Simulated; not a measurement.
# BaTiO3, HSE06: a self-consistent calculation at fixed positions

Program: an electronic-structure code (development build), plane waves with its own PAW datasets. The cell is strained, with displaced atoms. It was generated, and needn't be a real material.

## Input

Lengths are in Å, energies in eV and positions fractional. Keys for the starting density, mixing and convergence are left out.

```yaml
crystal:
  lattice:
    - [4.079017, -0.023957, 0.009936]
    - [-0.013638, 4.063245, 0.017057]
    - [0.020194, 0.02723, 4.018558]
  atoms:
    - { symbol: Ba, position: [0.010357, 0.024878, 0.00764], spin: 0.0 }
    - { symbol: Ti, position: [0.488249, 0.454874, 0.486274], spin: 1.0 }
    - { symbol: O, position: [0.510727, 0.479123, 0.990001], spin: 0.0 }
    - { symbol: O, position: [0.030923, 0.513857, 0.529806], spin: 0.0 }
    - { symbol: O, position: [0.528984, 0.01006, 0.553165], spin: 0.0 }
kpoints:
  mp_grid: { grid: [3, 3, 3], shift: [0, 0, 0] }
magnetization:
  spin_polarized: true
scf:
  occupations: { method: fermi_dirac }
hamiltonian:
  pseudopotentials: { kind: paw }
  xc: hse06
basis:
  ecutwfc: 420
```

## Result

The hybrid ran on the mesh above. Its free energy and density were then corrected to a 5×5×5 mesh, by adding the change that a PBE run showed between the two meshes.

- Free energy: -10163.0192 eV per cell, -2032.6038 eV per atom (its zero depends on the PAW datasets)
- Valence electrons: 40
- k-points at the start of the run: 14
- Spin: collinear, with every site's spin moment under 0.01 μB

Electrons near each atom are the smooth valence density's integral over a sphere (radii in Å: Ba 1.40, Ti 1.40, O 0.95). The spheres may overlap, only waves up to 11 Å⁻¹ are summed, and the values aren't ionic charges.

| Atom | Electrons |
|---|---|
| Ba 1 | 7.42 |
| Ti 2 | 11.69 |
| O 3 | 5.73 |
| O 4 | 5.72 |
| O 5 | 5.74 |

Long-wave Fourier components of the smooth valence density, as its integral over the cell times exp(-iG·r), in electrons:

| h k l | d, Å | Re | Im |
|---|---|---|---|
| 1 0 0 | 4.079 | -8.50 | -0.73 |
| 0 1 0 | 4.063 | -8.19 | -3.84 |
| 0 0 1 | 4.018 | -8.08 | 2.03 |
| 1 -1 0 | 2.892 | 5.43 | -1.02 |
| 1 0 1 | 2.873 | 5.21 | 0.26 |
| 0 1 1 | 2.873 | 5.30 | 1.54 |
| 1 1 0 | 2.865 | 5.36 | 4.36 |
| 1 0 -1 | 2.852 | 5.48 | 1.16 |
| 0 1 -1 | 2.841 | 5.46 | 0.00 |
| 1 -1 -1 | 2.350 | 7.35 | 2.06 |
| 1 1 1 | 2.347 | 6.76 | -6.26 |
| 1 -1 1 | 2.345 | 6.80 | -2.42 |
| 1 1 -1 | 2.319 | 7.30 | -1.88 |
| 2 0 0 | 2.039 | 14.7 | -2.17 |

This state isn't known to be the ground state. A hybrid can settle in a wrong state on a partly filled d or f shell, so these values are doubtful.
